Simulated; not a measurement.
# CdTiO3, r2SCAN: a self-consistent calculation at fixed positions

Program: an electronic-structure code (development build), plane waves with its own PAW datasets. The cell is strained, with displaced atoms. It was generated, and needn't be a real material.

## Input

Lengths are in Å, energies in eV and positions fractional. Keys for the starting density, mixing and convergence are left out.

```yaml
crystal:
  lattice:
    - [3.642607, -0.075607, 0.100373]
    - [-0.075607, 3.769377, -0.00528]
    - [0.100373, -0.00528, 3.699926]
  atoms:
    - { symbol: Cd, position: [0.981886, 0.01981, 0.0375] }
    - { symbol: Ti, position: [0.509685, 0.514067, 0.478139] }
    - { symbol: O, position: [0.008233, 0.937904, 0.503323] }
    - { symbol: O, position: [0.435326, 0.032783, 0.963586] }
    - { symbol: O, position: [0.990403, 0.491169, 0.0512] }
kpoints:
  mp_grid: { grid: [5, 5, 5], shift: [0.5, 0.5, 0.0] }
magnetization:
  spin_polarized: true
scf:
  occupations: { method: fermi_dirac }
hamiltonian:
  pseudopotentials: { kind: paw }
  xc: r2scan
basis:
  ecutwfc: 500
```

## Result

- Free energy: -12469.0453 eV per cell, -2493.8091 eV per atom (its zero depends on the PAW datasets)
- Energy extrapolated to zero smearing: -12469.0019 eV per cell
- Valence electrons: 50
- k-points at the start of the run: 63
- Spin: collinear
- Total spin moment of the cell: about 1.4 μB

Electrons near each atom are the smooth valence density's integral over a sphere (radii in Å: Cd 1.40, Ti 1.40, O 0.95). The spheres may overlap, only waves up to 11 Å⁻¹ are summed, and the values aren't ionic charges. The spin moments are the program's own, from other spheres that don't overlap.

| Atom | Electrons | Spin moment, μB |
|---|---|---|
| Cd 1 | 21.45 | 0.00 |
| Ti 2 | 10.41 | 1.19 |
| O 3 | 5.90 | -0.02 |
| O 4 | 5.98 | -0.01 |
| O 5 | 5.88 | -0.01 |

Long-wave Fourier components of the smooth valence density, as the integral over the cell of the density times exp(-iG·r), in electrons:

| h k l | d, Å | Re | Im |
|---|---|---|---|
| 0 1 0 | 3.767 | 11.3 | -0.50 |
| 0 0 1 | 3.696 | 11.0 | -4.99 |
| 1 0 0 | 3.636 | 12.0 | 0.32 |
| 1 -1 0 | 2.671 | 14.7 | -1.11 |
| 1 0 1 | 2.666 | 15.2 | -4.20 |
| 0 1 -1 | 2.640 | 14.5 | -5.09 |
| 0 1 1 | 2.637 | 14.1 | -4.28 |
| 1 1 0 | 2.565 | 14.0 | -0.97 |
| 1 0 -1 | 2.524 | 13.0 | 3.71 |
| 1 -1 1 | 2.208 | -3.74 | -0.80 |
| 1 1 1 | 2.145 | -5.06 | -4.12 |
| 1 -1 -1 | 2.124 | -5.60 | 4.16 |
| 1 1 -1 | 2.071 | -4.59 | 1.24 |
| 0 2 0 | 1.883 | 20.2 | -1.78 |

This state isn't known to be the ground state.
